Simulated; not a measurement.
# BaNd2RuO5, PBE: a self-consistent calculation at fixed positions

Program: an electronic-structure code (development build), plane waves with its own PAW datasets. The cell is a known structure type with other elements put in, then strained and with its atoms displaced. It was generated, and needn't be a real material.

## Input

Lengths are in Å, energies in eV and positions fractional. Keys for the starting density, mixing and convergence are left out.

```yaml
crystal:
  lattice:
    - [0.150481, 6.259277, -0.013871]
    - [3.846297, 0.097133, -0.042019]
    - [2.062306, 3.191825, -5.633091]
  atoms:
    - { symbol: Ba, position: [0.005331, 0.00325, 0.992909] }
    - { symbol: Nd, position: [0.696968, 0.20626, 0.603892] }
    - { symbol: Nd, position: [0.29453, 0.795305, 0.395225] }
    - { symbol: Ru, position: [0.488496, 0.495572, 0.004048] }
    - { symbol: O, position: [0.107081, 0.346093, 0.296899] }
    - { symbol: O, position: [0.59231, 0.351709, 0.296584] }
    - { symbol: O, position: [0.888094, 0.639805, 0.710491] }
    - { symbol: O, position: [0.382426, 0.651644, 0.713363] }
    - { symbol: O, position: [0.488337, 0.976432, 0.018413] }
kpoints:
  mp_grid: { grid: [4, 5, 3], shift: [0.5, 0.5, 0.5] }
magnetization:
  spin_polarized: false
scf:
  occupations: { method: fermi_dirac }
  lower_state_search: "off"
hamiltonian:
  pseudopotentials: { kind: paw }
  xc: pbe
basis:
  ecutwfc: 420
```

## Result

- Free energy: -29333.2943 eV per cell, -3259.2549 eV per atom (its zero depends on the PAW datasets)
- Energy extrapolated to zero smearing: -29332.7139 eV per cell
- Valence electrons: 84
- k-points at the start of the run: 30
- Spin: not polarised

Electrons near each atom are the smooth valence density's integral over a sphere (radii in Å: Ba 1.40, Nd 1.40, Ru 1.40, O 0.95). The spheres may overlap, only waves up to 11 Å⁻¹ are summed, and the values aren't ionic charges.

| Atom | Electrons |
|---|---|
| Ba 1 | 7.36 |
| Nd 2 | 11.66 |
| Nd 3 | 11.79 |
| Ru 4 | 15.58 |
| O 5 | 5.63 |
| O 6 | 5.60 |
| O 7 | 5.61 |
| O 8 | 5.60 |
| O 9 | 5.91 |

Long-wave Fourier components of the smooth valence density, as its integral over the cell times exp(-iG·r), in electrons:

| h k l | d, Å | Re | Im |
|---|---|---|---|
| 0 0 1 | 5.604 | 2.97 | -0.56 |
| 1 0 1 | 5.470 | -19.8 | -0.02 |
| 1 0 0 | 5.452 | -18.8 | -2.36 |
| 0 1 1 | 3.659 | -8.00 | 0.34 |
| 0 1 0 | 3.610 | -9.09 | 0.11 |
| 1 1 1 | 3.348 | -4.59 | -0.10 |
| 1 0 2 | 3.213 | 1.62 | 1.27 |
| 1 -1 0 | 3.204 | -4.94 | 0.25 |
| 1 0 -1 | 3.202 | 1.04 | -2.15 |
| 2 0 1 | 3.127 | 13.5 | 0.78 |
| 1 1 2 | 2.901 | 17.5 | 0.95 |
| 1 1 0 | 2.847 | 18.2 | 0.10 |
| 0 0 2 | 2.802 | 4.42 | -0.35 |
| 1 -1 -1 | 2.802 | 17.0 | 1.62 |

This state isn't known to be the ground state.
